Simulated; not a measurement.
# Ti2O4, a composed functional: a self-consistent calculation at fixed positions

Program: an electronic-structure code (development build), plane waves with its own PAW datasets. The cell is strained, with displaced atoms. It was generated, and needn't be a real material.

## Input

Lengths are in Å, energies in eV and positions fractional. Keys for the starting density, mixing and convergence are left out.

```yaml
crystal:
  lattice:
    - [-0.060684, 3.920443, 0.082924]
    - [3.848847, -0.060684, -0.003543]
    - [1.89855, 1.825283, -4.915113]
  atoms:
    - { symbol: Ti, position: [0.995743, 0.992022, 0.000625], spin: 1.0 }
    - { symbol: Ti, position: [0.741662, 0.243836, 0.507076], spin: 1.0 }
    - { symbol: O, position: [0.215204, 0.201769, 0.593578], spin: 0.0 }
    - { symbol: O, position: [0.957196, 0.454605, 0.082468], spin: 0.0 }
    - { symbol: O, position: [0.535151, 0.030544, 0.918733], spin: 0.0 }
    - { symbol: O, position: [0.794945, 0.794313, 0.413005], spin: 0.0 }
kpoints:
  mp_grid: { grid: [3, 3, 2], shift: [0, 0, 0] }
magnetization:
  spin_polarized: true
scf:
  occupations: { method: fermi_dirac, width: 0.0416 }
hamiltonian:
  pseudopotentials: { kind: paw }
  xc:
    exchange: hjs_pbesol
    correlation: pbesol
    exx: { coeff: 0.237, omega: 0.259 }
basis:
  ecutwfc: 420
```

## Result

The hybrid ran on the mesh above. Its free energy and density were then corrected to a 5×5×4 mesh, by adding the change that a PBEsol run showed between the two meshes.

- Free energy: -7219.4557 eV per cell, -1203.2426 eV per atom (its zero depends on the PAW datasets)
- Valence electrons: 48
- k-points at the start of the run: 10
- Spin: collinear, with every site's spin moment under 0.01 μB

Electrons near each atom are the smooth valence density's integral over a sphere (radii in Å: Ti 1.40, O 0.95). The spheres may overlap, only waves up to 11 Å⁻¹ are summed, and the values aren't ionic charges.

| Atom | Electrons |
|---|---|
| Ti 1 | 11.51 |
| Ti 2 | 11.39 |
| O 3 | 5.73 |
| O 4 | 5.73 |
| O 5 | 5.72 |
| O 6 | 5.74 |

Long-wave Fourier components of the smooth valence density, as its integral over the cell times exp(-iG·r), in electrons:

| h k l | d, Å | Re | Im |
|---|---|---|---|
| 0 0 1 | 4.952 | 0.33 | 0.54 |
| 1 0 0 | 3.696 | 10.1 | 10.6 |
| 1 0 1 | 3.591 | 11.1 | -10.5 |
| 0 1 1 | 3.587 | 10.5 | 11.0 |
| 0 1 0 | 3.585 | 11.2 | -9.81 |
| 1 -1 0 | 2.788 | -0.01 | -0.42 |
| 1 1 1 | 2.703 | 0.00 | -0.71 |
| 1 0 -1 | 2.578 | 0.72 | -0.30 |
| 0 1 2 | 2.506 | -0.41 | 0.03 |
| 0 1 -1 | 2.504 | -0.20 | 0.73 |
| 0 0 2 | 2.476 | 19.2 | -0.74 |
| 1 0 2 | 2.473 | 0.26 | 1.02 |
| 1 -1 -1 | 2.462 | -1.46 | 0.52 |
| 1 1 0 | 2.401 | -1.49 | 0.65 |

This state isn't known to be the ground state.
